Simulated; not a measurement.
# Mg2Dy4B4, PBE: a self-consistent calculation at fixed positions

Program: an electronic-structure code (development build), plane waves with its own PAW datasets. The cell is a known structure type with other elements put in, then strained and with its atoms displaced. It was generated, and needn't be a real material.

## Input

Lengths are in Å, energies in eV and positions fractional. Keys for the starting density, mixing and convergence are left out.

```yaml
crystal:
  lattice:
    - [6.697728, -0.030838, -0.017171]
    - [-0.030838, 6.801243, -0.019826]
    - [-0.01008, -0.011639, 3.956807]
  atoms:
    - { symbol: Mg, position: [0.976542, 0.98577, 0.967931] }
    - { symbol: Mg, position: [0.496452, 0.497426, 0.018908] }
    - { symbol: Dy, position: [0.162383, 0.644779, 0.433468] }
    - { symbol: Dy, position: [0.336388, 0.191165, 0.518906] }
    - { symbol: Dy, position: [0.824401, 0.341195, 0.516519] }
    - { symbol: Dy, position: [0.671411, 0.788109, 0.505249] }
    - { symbol: B, position: [0.407582, 0.905211, 0.006669] }
    - { symbol: B, position: [0.126558, 0.395596, 0.010515] }
    - { symbol: B, position: [0.58518, 0.10705, 0.997909] }
    - { symbol: B, position: [0.917926, 0.608627, 0.009272] }
kpoints:
  mp_grid: { grid: [3, 3, 5], shift: [0.0, 0.0, 0.0] }
magnetization:
  spin_polarized: false
scf:
  occupations: { method: fermi_dirac }
  lower_state_search: "off"
hamiltonian:
  pseudopotentials: { kind: paw }
  xc: pbe
basis:
  ecutwfc: 420
```

## Result

- Free energy: -46878.0932 eV per cell, -4687.8093 eV per atom (its zero depends on the PAW datasets)
- Energy extrapolated to zero smearing: -46876.6745 eV per cell
- Valence electrons: 112
- k-points at the start of the run: 23
- Spin: not polarised

Electrons near each atom are the smooth valence density's integral over a sphere (radii in Å: Mg 1.40, Dy 1.40, B 1.15). The spheres may overlap, only waves up to 11 Å⁻¹ are summed, and the values aren't ionic charges.

| Atom | Electrons |
|---|---|
| Mg 1 | 8.95 |
| Mg 2 | 9.12 |
| Dy 3 | 18.10 |
| Dy 4 | 17.95 |
| Dy 5 | 17.96 |
| Dy 6 | 17.95 |
| B 7 | 2.58 |
| B 8 | 2.62 |
| B 9 | 2.63 |
| B 10 | 2.66 |

Long-wave Fourier components of the smooth valence density, as its integral over the cell times exp(-iG·r), in electrons:

| h k l | d, Å | Re | Im |
|---|---|---|---|
| 0 1 0 | 6.801 | -9.98 | 0.35 |
| 1 0 0 | 6.697 | -0.73 | 1.59 |
| 1 -1 0 | 4.794 | 0.98 | -1.51 |
| 1 1 0 | 4.750 | -7.33 | 2.99 |
| 0 0 1 | 3.957 | -34.7 | -1.96 |
| 0 1 -1 | 3.429 | 0.29 | -4.52 |
| 1 0 -1 | 3.414 | 5.82 | -0.34 |
| 0 1 1 | 3.411 | 13.6 | 7.36 |
| 0 2 0 | 3.401 | -14.8 | -2.30 |
| 1 0 1 | 3.399 | -4.98 | -2.58 |
| 2 0 0 | 3.349 | -11.2 | 1.82 |
| 1 -1 1 | 3.052 | 19.2 | 7.64 |
| 1 1 -1 | 3.052 | 18.9 | 5.76 |
| 1 -1 -1 | 3.051 | 16.0 | -3.90 |

This state isn't known to be the ground state.
